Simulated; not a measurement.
# Rh2F12O4Nb6C5, r2SCAN: a self-consistent calculation at fixed positions

Program: an electronic-structure code (development build), plane waves with its own PAW datasets. The cell is a stack of two films. It was generated, and needn't be a real material.

## Input

Lengths are in Å, energies in eV and positions fractional. Keys for the starting density, mixing and convergence are left out.

```yaml
crystal:
  lattice:
    - [5.278613, 0.018311, 0.010685]
    - [0.918092, -5.756493, 0.007586]
    - [0.025934, -0.012503, 12.636299]
  atoms:
    - { symbol: Rh, position: [0.899771, 0.361183, 0.064809] }
    - { symbol: Rh, position: [0.031732, 0.86621, 0.374969] }
    - { symbol: F, position: [0.623127, 0.440783, 0.167881] }
    - { symbol: F, position: [0.733359, 0.929131, 0.469163] }
    - { symbol: F, position: [0.285309, 0.803377, 0.279952] }
    - { symbol: F, position: [0.422083, 0.278534, 0.579731] }
    - { symbol: O, position: [0.504427, 0.874638, 0.105656] }
    - { symbol: O, position: [0.59748, 0.365683, 0.407793] }
    - { symbol: O, position: [0.336402, 0.853837, 0.032747] }
    - { symbol: O, position: [0.470429, 0.326145, 0.340618] }
    - { symbol: F, position: [0.81208, 0.08947, 0.036523] }
    - { symbol: F, position: [0.88657, 0.566204, 0.350122] }
    - { symbol: F, position: [0.027252, 0.651115, 0.096473] }
    - { symbol: F, position: [0.147831, 0.131225, 0.407183] }
    - { symbol: F, position: [0.151156, 0.211321, 0.177115] }
    - { symbol: F, position: [0.246034, 0.722615, 0.477048] }
    - { symbol: F, position: [0.776991, 0.969779, 0.268229] }
    - { symbol: F, position: [0.884057, 0.461937, 0.568314] }
    - { symbol: Nb, position: [0.151149, 0.069664, 0.654878] }
    - { symbol: Nb, position: [0.774294, 0.283391, 0.845833] }
    - { symbol: Nb, position: [0.665138, 0.824316, 0.738733] }
    - { symbol: Nb, position: [0.296504, 0.023912, 0.89021] }
    - { symbol: C, position: [0.464043, 0.184228, 0.748209] }
    - { symbol: C, position: [0.626124, 0.138037, 0.984283] }
    - { symbol: C, position: [0.985587, 0.905485, 0.804237] }
    - { symbol: C, position: [0.069585, 0.404064, 0.930549] }
    - { symbol: Nb, position: [0.245576, 0.569362, 0.772208] }
    - { symbol: Nb, position: [0.790753, 0.789614, 0.953584] }
    - { symbol: C, position: [0.551674, 0.654344, 0.860985] }
kpoints:
  mp_grid: { grid: [4, 3, 2], shift: [0.0, 0.0, 0.5] }
magnetization:
  spin_polarized: false
scf:
  occupations: { method: fermi_dirac }
  lower_state_search: "off"
hamiltonian:
  pseudopotentials: { kind: paw }
  xc: r2scan
basis:
  ecutwfc: 500
```

## Result

- Free energy: -53429.0369 eV per cell, -1842.3806 eV per atom (its zero depends on the PAW datasets)
- Energy extrapolated to zero smearing: -53428.6842 eV per cell
- Valence electrons: 240
- k-points at the start of the run: 12
- Spin: not polarised

Electrons near each atom are the smooth valence density's integral over a sphere (radii in Å: Rh 1.40, F 0.96, O 0.95, Nb 1.40, C 1.06). The spheres may overlap, only waves up to 11 Å⁻¹ are summed, and the values aren't ionic charges.

| Atom | Electrons |
|---|---|
| Rh 1 | 17.17 |
| Rh 2 | 17.33 |
| F 3 | 6.65 |
| F 4 | 6.67 |
| F 5 | 6.71 |
| F 6 | 6.62 |
| O 7 | 5.77 |
| O 8 | 6.04 |
| O 9 | 5.91 |
| O 10 | 6.04 |
| F 11 | 7.33 |
| F 12 | 6.61 |
| F 13 | 6.71 |
| F 14 | 6.73 |
| F 15 | 6.61 |
| F 16 | 6.72 |
| F 17 | 6.65 |
| F 18 | 6.56 |
| Nb 19 | 10.98 |
| Nb 20 | 11.65 |
| Nb 21 | 11.82 |
| Nb 22 | 11.65 |
| C 23 | 3.81 |
| C 24 | 5.28 |
| C 25 | 4.04 |
| C 26 | 3.81 |
| Nb 27 | 11.31 |
| Nb 28 | 11.76 |
| C 29 | 4.19 |

Long-wave Fourier components of the smooth valence density, as its integral over the cell times exp(-iG·r), in electrons:

| h k l | d, Å | Re | Im |
|---|---|---|---|
| 0 0 1 | 12.636 | 20.1 | 0.88 |
| 0 0 2 | 6.318 | 6.19 | 23.9 |
| 0 1 0 | 5.760 | 19.6 | 3.52 |
| 0 1 1 | 5.245 | 1.10 | -2.56 |
| 0 1 -1 | 5.237 | -5.96 | -7.64 |
| 1 0 0 | 5.216 | 22.2 | 9.60 |
| 1 0 1 | 4.827 | 4.90 | 5.29 |
| 1 0 -1 | 4.815 | -4.83 | 34.8 |
| 0 1 2 | 4.261 | -18.4 | 8.46 |
| 0 1 -2 | 4.252 | 18.2 | -20.1 |
| 0 0 3 | 4.212 | 8.61 | -30.8 |
| 1 1 0 | 4.202 | 4.37 | -7.73 |
| 1 0 2 | 4.029 | 11.0 | 15.4 |
| 1 0 -2 | 4.015 | 12.9 | 10.5 |

This state isn't known to be the ground state.
